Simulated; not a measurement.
# Te6CrCs2, PBE: a self-consistent calculation at fixed positions

Program: an electronic-structure code (development build), plane waves with its own PAW datasets. The cell is a known structure type with other elements put in, at an estimated volume. It was generated, and needn't be a real material.

## Input

Lengths are in Å, energies in eV and positions fractional. Keys for the starting density, mixing and convergence are left out.

```yaml
crystal:
  lattice:
    - [0.0, 5.53955, 5.53955]
    - [5.53955, 0.0, 5.53955]
    - [5.53955, 5.53955, 0.0]
  atoms:
    - { symbol: Te, position: [0.808, 0.192, 0.192] }
    - { symbol: Te, position: [0.192, 0.808, 0.192] }
    - { symbol: Te, position: [0.192, 0.808, 0.808] }
    - { symbol: Te, position: [0.808, 0.192, 0.808] }
    - { symbol: Te, position: [0.192, 0.192, 0.808] }
    - { symbol: Te, position: [0.808, 0.808, 0.192] }
    - { symbol: Cr, position: [0.0, 0.0, 0.0] }
    - { symbol: Cs, position: [0.25, 0.25, 0.25] }
    - { symbol: Cs, position: [0.75, 0.75, 0.75] }
kpoints:
  mp_grid: { grid: [3, 3, 3], shift: [0.0, 0.0, 0.0] }
magnetization:
  spin_polarized: false
scf:
  occupations: { method: gaussian, width: 0.2395 }
  lower_state_search: "off"
hamiltonian:
  pseudopotentials: { kind: paw }
  xc: pbe
basis:
  ecutwfc: 420
```

## Result

- Free energy: -56588.3026 eV per cell, -6287.5892 eV per atom (its zero depends on the PAW datasets)
- Energy extrapolated to zero smearing: -56588.0246 eV per cell
- Valence electrons: 128
- k-points at the start of the run: 4
- Spin: not polarised

Electrons near each atom are the smooth valence density's integral over a sphere (radii in Å: Te 1.40, Cr 1.40, Cs 1.40). The spheres may overlap, only waves up to 11 Å⁻¹ are summed, and the values aren't ionic charges.

| Atom | Electrons |
|---|---|
| Te 1 | 14.40 |
| Te 2 | 14.40 |
| Te 3 | 14.40 |
| Te 4 | 14.40 |
| Te 5 | 14.40 |
| Te 6 | 14.40 |
| Cr 7 | 16.68 |
| Cs 8 | 6.69 |
| Cs 9 | 6.69 |

Long-wave Fourier components of the smooth valence density, as its integral over the cell times exp(-iG·r), in electrons:

| h k l | d, Å | Re | Im |
|---|---|---|---|
| 0 0 1 | 6.396 | 42.5 | 0.00 |
| 0 1 0 | 6.396 | 42.5 | 0.00 |
| 1 0 0 | 6.396 | 42.5 | 0.00 |
| 1 1 1 | 6.396 | 42.5 | 0.00 |
| 0 1 1 | 5.540 | 33.5 | 0.00 |
| 1 0 1 | 5.540 | 33.5 | 0.00 |
| 1 1 0 | 5.540 | 33.5 | 0.00 |
| 0 1 -1 | 3.917 | 8.97 | 0.00 |
| 1 0 -1 | 3.917 | 8.97 | 0.00 |
| 1 1 2 | 3.917 | 8.97 | 0.00 |
| 1 2 1 | 3.917 | 8.97 | 0.00 |
| 1 -1 0 | 3.917 | 8.97 | 0.00 |
| 2 1 1 | 3.917 | 8.97 | 0.00 |
| 0 1 2 | 3.341 | 6.78 | 0.00 |

This state isn't known to be the ground state.
